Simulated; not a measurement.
# AuAs4O6K, LDA: a self-consistent calculation at fixed positions

Program: an electronic-structure code (development build), plane waves with its own PAW datasets. The cell is a slab in vacuum. It was generated, and needn't be a real material.

## Input

Lengths are in Å, energies in eV and positions fractional. Keys for the starting density, mixing and convergence are left out.

```yaml
crystal:
  lattice:
    - [4.73835, 0.0, 0.0]
    - [2.497539, 4.451559, 0.0]
    - [0.0, 0.0, 23.78870239]
  atoms:
    - { symbol: Au, position: [0.960623, 0.028072, 0.64268753] }
    - { symbol: As, position: [0.325722, 0.355139, 0.36077107] }
    - { symbol: As, position: [0.64324, 0.671873, 0.35731247] }
    - { symbol: As, position: [0.298253, 0.356294, 0.56390421] }
    - { symbol: As, position: [0.630898, 0.6909, 0.56697295] }
    - { symbol: O, position: [0.489123, 0.516662, 0.39901694] }
    - { symbol: O, position: [0.496645, 0.006017, 0.39929468] }
    - { symbol: O, position: [0.992014, 0.514466, 0.39698017] }
    - { symbol: O, position: [0.961798, 0.527765, 0.52784545] }
    - { symbol: O, position: [0.473005, 0.01499, 0.52848247] }
    - { symbol: O, position: [0.481321, 0.506686, 0.5252515] }
    - { symbol: K, position: [0.985659, 0.008857, 0.46444575] }
kpoints:
  mp_grid: { grid: [4, 4, 1], shift: [0.5, 0.0, 0.0] }
magnetization:
  spin_polarized: false
scf:
  occupations: { method: gaussian, width: 0.1187 }
  lower_state_search: "off"
hamiltonian:
  pseudopotentials: { kind: paw }
  xc: lda
efield:
  axis: 3
  dipole_correction: true
  amplitude: -0.285
basis:
  ecutwfc: 420
```

## Result

- Free energy: -36780.7192 eV per cell, -3065.0599 eV per atom (its zero depends on the PAW datasets)
- Energy extrapolated to zero smearing: -36780.7047 eV per cell
- Valence electrons: 124
- k-points at the start of the run: 8
- Spin: not polarised

Electrons near each atom are the smooth valence density's integral over a sphere (radii in Å: Au 1.40, As 1.40, O 0.95, K 1.40). The spheres may overlap, only waves up to 11 Å⁻¹ are summed, and the values aren't ionic charges.

| Atom | Electrons |
|---|---|
| Au 1 | 17.65 |
| As 2 | 16.27 |
| As 3 | 15.93 |
| As 4 | 16.25 |
| As 5 | 16.06 |
| O 6 | 6.03 |
| O 7 | 5.78 |
| O 8 | 6.00 |
| O 9 | 6.06 |
| O 10 | 5.91 |
| O 11 | 5.94 |
| K 12 | 7.85 |

Long-wave Fourier components of the smooth valence density, as its integral over the cell times exp(-iG·r), in electrons:

| h k l | d, Å | Re | Im |
|---|---|---|---|
| 0 0 1 | 23.789 | -98.6 | -5.88 |
| 0 0 2 | 11.894 | 39.4 | 3.76 |
| 0 0 3 | 7.930 | 15.7 | 8.26 |
| 0 0 4 | 5.947 | -37.4 | -24.7 |
| 0 0 5 | 4.758 | 24.3 | 36.7 |
| 0 1 0 | 4.452 | -13.8 | 1.31 |
| 0 1 1 | 4.376 | 15.1 | 16.5 |
| 0 1 -1 | 4.376 | 10.2 | -19.1 |
| 1 1 0 | 4.232 | -10.7 | 0.06 |
| 0 1 2 | 4.169 | -11.3 | -17.4 |
| 0 1 -2 | 4.169 | -6.53 | 20.1 |
| 1 1 1 | 4.167 | 10.3 | 14.9 |
| 1 1 -1 | 4.167 | 11.0 | -14.9 |
| 1 0 0 | 4.132 | -14.0 | -0.15 |

This state isn't known to be the ground state.
